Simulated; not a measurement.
# MnP, a composed functional: a self-consistent calculation at fixed positions

Program: an electronic-structure code (development build), plane waves with its own PAW datasets. The system is an isolated atom, molecule or cluster in a periodic box.

## Input

Lengths are in Å, energies in eV and positions fractional. Keys for the starting density, mixing and convergence are left out.

```yaml
crystal:
  lattice:
    - [14.589931, 0.0, 0.0]
    - [0.0, 11.029013, 0.0]
    - [0.0, 0.0, 11.862141]
  atoms:
    - { symbol: Mn, position: [0.626598745, 0.529968872, 0.551229642], spin: 5.0 }
    - { symbol: P, position: [0.373401255, 0.470031128, 0.448770358], spin: -3.0 }
kpoints:
  mp_grid: { grid: [1, 1, 1], shift: [0.0, 0.0, 0.0] }
magnetization:
  spin_polarized: true
scf:
  occupations: { method: gaussian, width: 0.0252 }
hamiltonian:
  pseudopotentials: { kind: paw }
  xc: { exchange: { pbe: 0.25, rpw86: 0.75 }, correlation: lyp }
basis:
  ecutwfc: 420
```

## Result

- Free energy: -4678.0616 eV per cell, -2339.0308 eV per atom (its zero depends on the PAW datasets)
- Energy extrapolated to zero smearing: -4678.0616 eV per cell
- Valence electrons: 20
- k-points at the start of the run: 1
- Spin: collinear
- Total spin moment of the cell: about 2.0 μB

Electrons near each atom are the smooth valence density's integral over a sphere (radii in Å: Mn 1.40, P 1.39). The spheres may overlap, only waves up to 11 Å⁻¹ are summed, and the values aren't ionic charges. The spin moments are the program's own, from other spheres that don't overlap.

| Atom | Electrons | Spin moment, μB |
|---|---|---|
| Mn 1 | 13.54 | 4.88 |
| P 2 | 3.72 | -2.46 |

Long-wave Fourier components of the smooth valence density, as its integral over the cell times exp(-iG·r), in electrons:

| h k l | d, Å | Re | Im |
|---|---|---|---|
| 1 0 0 | 14.590 | -13.6 | 7.03 |
| 0 0 1 | 11.862 | -18.2 | 3.10 |
| 0 1 0 | 11.029 | -18.7 | 1.83 |
| 1 0 1 | 9.204 | 8.17 | -8.75 |
| 1 0 -1 | 9.204 | 16.6 | -4.43 |
| 1 1 0 | 8.798 | 10.3 | -8.08 |
| 1 -1 0 | 8.798 | 15.2 | -5.53 |
| 0 1 1 | 8.077 | 15.9 | -4.71 |
| 0 1 -1 | 8.077 | 18.1 | 1.28 |
| 2 0 0 | 7.295 | -0.34 | -9.63 |
| 1 1 1 | 7.066 | -4.68 | 9.26 |
| 1 1 -1 | 7.066 | -14.0 | 5.89 |
| 1 -1 1 | 7.066 | -10.7 | 7.68 |
| 1 -1 -1 | 7.066 | -17.1 | 2.69 |

A later search on this cell and these settings reached a state 29 meV per atom lower, so the state above isn't the ground state.
